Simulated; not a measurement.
# Ni2N2, PBE0: a self-consistent calculation at fixed positions

Program: an electronic-structure code (development build), plane waves with its own PAW datasets. The cell is a known structure type with other elements put in, at an estimated volume. It was generated, and needn't be a real material.

## Input

Lengths are in Å, energies in eV and positions fractional. Keys for the starting density, mixing and convergence are left out.

```yaml
crystal:
  lattice:
    - [1.44483987, 2.50253232, 0.0]
    - [-1.44483987, 2.50253232, 0.0]
    - [0.0, 0.0, 4.71859132]
  atoms:
    - { symbol: Ni, position: [0.3333, 0.3334, 0.0], spin: 2.0 }
    - { symbol: Ni, position: [0.6666, 0.6667, 0.5], spin: 2.0 }
    - { symbol: "N", position: [0.3333, 0.3334, 0.382] }
    - { symbol: "N", position: [0.6666, 0.6667, 0.882] }
kpoints:
  mp_grid: { grid: [7, 7, 4], shift: [0, 0, 0] }
magnetization:
  spin_polarized: true
scf:
  occupations: { method: fermi_dirac }
hamiltonian:
  pseudopotentials: { kind: paw }
  xc: pbe0
basis:
  ecutwfc: 420
```

## Result

- Free energy: -12439.5636 eV per cell, -3109.8909 eV per atom (its zero depends on the PAW datasets)
- Energy extrapolated to zero smearing: -12439.5566 eV per cell
- Valence electrons: 46
- k-points at the start of the run: 48
- Spin: collinear
- Total spin moment of the cell: about 0.0 μB

Electrons near each atom are the smooth valence density's integral over a sphere (radii in Å: Ni 1.38, N 1.02). The spheres may overlap, only waves up to 11 Å⁻¹ are summed, and the values aren't ionic charges. The spin moments are the program's own, from other spheres that don't overlap.

| Atom | Electrons | Spin moment, μB |
|---|---|---|
| Ni 1 | 19.43 | 1.05 |
| Ni 2 | 19.43 | -1.07 |
| N 3 | 5.33 | -0.07 |
| N 4 | 5.33 | 0.06 |

Long-wave Fourier components of the smooth valence density, as its integral over the cell times exp(-iG·r), in electrons:

| h k l | d, Å | Re | Im |
|---|---|---|---|
| 0 1 0 | 2.502 | -15.1 | 0.00 |
| 1 0 0 | 2.502 | -15.1 | -0.01 |
| 1 1 0 | 2.502 | -15.1 | 0.00 |
| 0 0 2 | 2.359 | 24.1 | 5.31 |
| 0 1 1 | 2.211 | -2.89 | -16.4 |
| 0 1 -1 | 2.211 | 2.88 | -16.4 |
| 1 0 1 | 2.211 | -2.88 | -16.4 |
| 1 0 -1 | 2.211 | 2.89 | -16.4 |
| 1 1 1 | 2.211 | 2.88 | 16.4 |
| 1 1 -1 | 2.211 | -2.88 | 16.4 |
| 0 1 2 | 1.717 | -9.23 | -1.48 |
| 0 1 -2 | 1.717 | -9.23 | 1.48 |
| 1 0 2 | 1.717 | -9.23 | -1.48 |
| 1 0 -2 | 1.717 | -9.23 | 1.48 |

This state isn't known to be the ground state.
